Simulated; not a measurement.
# CdMgC2O6, revPBE: a self-consistent calculation at fixed positions

Program: an electronic-structure code (development build), plane waves with its own PAW datasets. The cell is a slab in vacuum. It was generated, and needn't be a real material.

## Input

Lengths are in Å, energies in eV and positions fractional. Keys for the starting density, mixing and convergence are left out.

```yaml
crystal:
  lattice:
    - [5.862825, 0.0, 0.0]
    - [0.028842, -4.699377, 0.0]
    - [0.0, 0.0, 19.20744819]
  atoms:
    - { symbol: Cd, position: [0.888181, 0.842055, 0.45575042] }
    - { symbol: Mg, position: [0.428209, 0.401814, 0.45539754] }
    - { symbol: C, position: [0.477561, 0.864406, 0.54674284] }
    - { symbol: C, position: [0.001518, 0.359057, 0.55284253] }
    - { symbol: O, position: [0.729066, 0.565651, 0.46839316] }
    - { symbol: O, position: [0.717102, 0.126202, 0.47090053] }
    - { symbol: O, position: [0.563683, 0.367511, 0.55746334] }
    - { symbol: O, position: [0.091745, 0.127384, 0.4464979] }
    - { symbol: O, position: [0.106706, 0.626836, 0.44253666] }
    - { symbol: O, position: [0.899554, 0.880203, 0.54495855] }
kpoints:
  mp_grid: { grid: [3, 4, 1], shift: [0.5, 0.5, 0.0] }
magnetization:
  spin_polarized: false
scf:
  occupations: { method: fermi_dirac }
  lower_state_search: "off"
hamiltonian:
  pseudopotentials: { kind: paw }
  xc: revpbe
efield:
  axis: 3
  dipole_correction: true
  amplitude: -0.177
basis:
  ecutwfc: 420
```

## Result

- Free energy: -14063.4536 eV per cell, -1406.3454 eV per atom (its zero depends on the PAW datasets)
- Energy extrapolated to zero smearing: -14063.3304 eV per cell
- Valence electrons: 74
- k-points at the start of the run: 6
- Spin: not polarised

Electrons near each atom are the smooth valence density's integral over a sphere (radii in Å: Cd 1.40, Mg 1.40, C 1.06, O 0.95). The spheres may overlap, only waves up to 11 Å⁻¹ are summed, and the values aren't ionic charges.

| Atom | Electrons |
|---|---|
| Cd 1 | 22.63 |
| Mg 2 | 9.20 |
| C 3 | 2.79 |
| C 4 | 2.73 |
| O 5 | 5.90 |
| O 6 | 5.73 |
| O 7 | 5.28 |
| O 8 | 5.56 |
| O 9 | 5.80 |
| O 10 | 5.56 |

Long-wave Fourier components of the smooth valence density, as its integral over the cell times exp(-iG·r), in electrons:

| h k l | d, Å | Re | Im |
|---|---|---|---|
| 0 0 1 | 19.207 | -70.2 | -8.18 |
| 0 0 2 | 9.604 | 59.3 | 15.5 |
| 0 0 3 | 6.402 | -43.5 | -21.1 |
| 1 0 0 | 5.863 | 12.2 | 17.0 |
| 1 0 1 | 5.607 | -11.1 | -21.3 |
| 1 0 -1 | 5.607 | -11.7 | -11.7 |
| 1 0 2 | 5.004 | 8.54 | 23.7 |
| 1 0 -2 | 5.004 | 10.1 | 6.34 |
| 0 0 4 | 4.802 | 25.4 | 24.6 |
| 0 1 0 | 4.699 | 1.48 | 6.98 |
| 0 1 1 | 4.565 | 1.20 | -7.16 |
| 0 1 -1 | 4.565 | -4.25 | -6.23 |
| 1 0 3 | 4.324 | -4.73 | -23.9 |
| 1 0 -3 | 4.324 | -7.79 | -1.80 |

This state isn't known to be the ground state.
